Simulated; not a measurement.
# Se8Sr4Ge2S, PBE: a self-consistent calculation at fixed positions

Program: an electronic-structure code (development build), plane waves with its own PAW datasets. The cell is a crystal's, with a point defect. It was generated, and needn't be a real material.

## Input

Lengths are in Å, energies in eV and positions fractional. Keys for the starting density, mixing and convergence are left out.

```yaml
crystal:
  lattice:
    - [-10.270659, 0.120931, 0.14965]
    - [0.008067, -5.197942, 3.649428]
    - [-0.11591, 5.2463, 3.718222]
  atoms:
    - { symbol: Se, position: [0.43547, 0.140558, 0.581859] }
    - { symbol: Se, position: [0.560382, 0.570116, 0.121531] }
    - { symbol: Se, position: [0.060444, 0.148271, 0.567667] }
    - { symbol: Se, position: [0.949864, 0.578518, 0.130448] }
    - { symbol: Sr, position: [0.7476, 0.339826, 0.728509] }
    - { symbol: Sr, position: [0.246179, 0.72877, 0.363091] }
    - { symbol: Se, position: [0.749002, 0.832713, 0.715837] }
    - { symbol: Se, position: [0.245512, 0.694394, 0.831767] }
    - { symbol: Ge, position: [0.74416, 0.757402, 0.296857] }
    - { symbol: Ge, position: [0.255717, 0.317723, 0.768437] }
    - { symbol: Se, position: [0.760773, 0.114983, 0.26573] }
    - { symbol: Se, position: [0.253933, 0.25243, 0.119366] }
    - { symbol: Sr, position: [0.005446, 0.990941, 0.998698] }
    - { symbol: Sr, position: [0.501259, 0.998862, 0.994544] }
    - { symbol: S, position: [0.560002, 0.552361, 0.478237] }
kpoints:
  mp_grid: { grid: [2, 3, 3], shift: [0.5, 0.5, 0.5] }
magnetization:
  spin_polarized: true
scf:
  occupations: { method: cold, width: 0.0288 }
hamiltonian:
  pseudopotentials: { kind: paw }
  xc: pbe
total_charge: -1
basis:
  ecutwfc: 420
```

## Result

- Free energy: -67427.6650 eV per cell, -4495.1777 eV per atom (its zero depends on the PAW datasets)
- Energy extrapolated to zero smearing: -67427.6648 eV per cell
- Valence electrons: 203
- k-points at the start of the run: 9
- Spin: collinear, with every site's spin moment under 0.01 μB

Electrons near each atom are the smooth valence density's integral over a sphere (radii in Å: Se 1.40, Sr 1.40, Ge 1.40, S 1.32). The spheres may overlap, only waves up to 11 Å⁻¹ are summed, and the values aren't ionic charges.

| Atom | Electrons |
|---|---|
| Se 1 | 15.14 |
| Se 2 | 15.17 |
| Se 3 | 15.03 |
| Se 4 | 15.07 |
| Sr 5 | 8.08 |
| Sr 6 | 8.04 |
| Se 7 | 15.07 |
| Se 8 | 15.19 |
| Ge 9 | 13.10 |
| Ge 10 | 13.25 |
| Se 11 | 15.19 |
| Se 12 | 15.17 |
| Sr 13 | 8.08 |
| Sr 14 | 8.07 |
| S 15 | 5.33 |

Long-wave Fourier components of the smooth valence density, as its integral over the cell times exp(-iG·r), in electrons:

| h k l | d, Å | Re | Im |
|---|---|---|---|
| 1 0 0 | 10.265 | -4.59 | 0.54 |
| 0 0 1 | 6.054 | 10.0 | -2.94 |
| 0 1 0 | 5.983 | 6.08 | -3.35 |
| 1 0 1 | 5.302 | 28.7 | -10.4 |
| 0 1 -1 | 5.221 | -29.3 | 3.15 |
| 1 1 0 | 5.192 | -22.1 | 7.61 |
| 1 -1 0 | 5.146 | 30.8 | 8.60 |
| 2 0 0 | 5.133 | -34.8 | -3.46 |
| 1 0 -1 | 5.132 | -21.9 | -6.07 |
| 1 -1 1 | 4.698 | -5.37 | -3.82 |
| 1 1 -1 | 4.610 | 0.99 | 5.98 |
| 2 0 1 | 3.989 | 1.58 | -8.58 |
| 2 1 0 | 3.915 | 5.14 | -2.72 |
| 2 -1 0 | 3.876 | -5.37 | 12.7 |

This state isn't known to be the ground state.
